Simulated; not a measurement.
# SnS2, a composed functional: a self-consistent calculation at fixed positions

Program: an electronic-structure code (development build), plane waves with its own PAW datasets. The cell matches entry 9009120 of the Crystallography Open Database, at 1.012 times its volume per atom.

## Input

Lengths are in Å, energies in eV and positions fractional. Keys for the starting density, mixing and convergence are left out.

```yaml
crystal:
  lattice:
    - [3.65305329, 0.0, 0.0]
    - [-1.82652665, 3.16364052, 0.0]
    - [0.0, 0.0, 5.89066137]
  atoms:
    - { symbol: Sn, position: [0.0, 0.0, 0.0] }
    - { symbol: S, position: [0.33333, 0.66667, 0.25] }
    - { symbol: S, position: [0.66667, 0.33333, 0.75] }
kpoints:
  mp_grid: { grid: [6, 6, 3], shift: [0.0, 0.0, 0.0] }
magnetization:
  spin_polarized: false
scf:
  occupations: { method: gaussian, width: 0.033 }
  lower_state_search: "off"
hamiltonian:
  pseudopotentials: { kind: paw }
  xc: { exchange: { rpw86: 0.63, slater: 0.37 }, correlation: pbe }
basis:
  ecutwfc: 420
```

## Result

- Free energy: -7767.3974 eV per cell, -2589.1325 eV per atom (its zero depends on the PAW datasets)
- Energy extrapolated to zero smearing: -7767.3974 eV per cell
- Valence electrons: 26
- k-points at the start of the run: 17
- Spin: not polarised

Electrons near each atom are the smooth valence density's integral over a sphere (radii in Å: Sn 1.40, S 1.32). The spheres may overlap, only waves up to 11 Å⁻¹ are summed, and the values aren't ionic charges.

| Atom | Electrons |
|---|---|
| Sn 1 | 12.28 |
| S 2 | 5.29 |
| S 3 | 5.29 |

Long-wave Fourier components of the smooth valence density, as its integral over the cell times exp(-iG·r), in electrons:

| h k l | d, Å | Re | Im |
|---|---|---|---|
| 0 0 1 | 5.891 | 11.7 | 0.00 |
| 1 0 0 | 3.164 | 5.58 | 0.00 |
| 0 1 0 | 3.164 | 5.58 | 0.00 |
| 1 -1 0 | 3.164 | 5.58 | 0.00 |
| 0 0 2 | 2.945 | 3.00 | 0.00 |
| 1 0 1 | 2.787 | 3.57 | 0.00 |
| 1 0 -1 | 2.787 | 11.5 | 0.00 |
| 0 1 1 | 2.787 | 11.5 | 0.00 |
| 0 1 -1 | 2.787 | 3.57 | 0.00 |
| 1 -1 1 | 2.787 | 11.5 | 0.00 |
| 1 -1 -1 | 2.787 | 3.57 | 0.00 |
| 0 1 2 | 2.156 | 7.00 | 0.00 |
| 0 1 -2 | 2.156 | 6.74 | 0.00 |
| 1 0 2 | 2.156 | 6.74 | 0.00 |

This state isn't known to be the ground state.
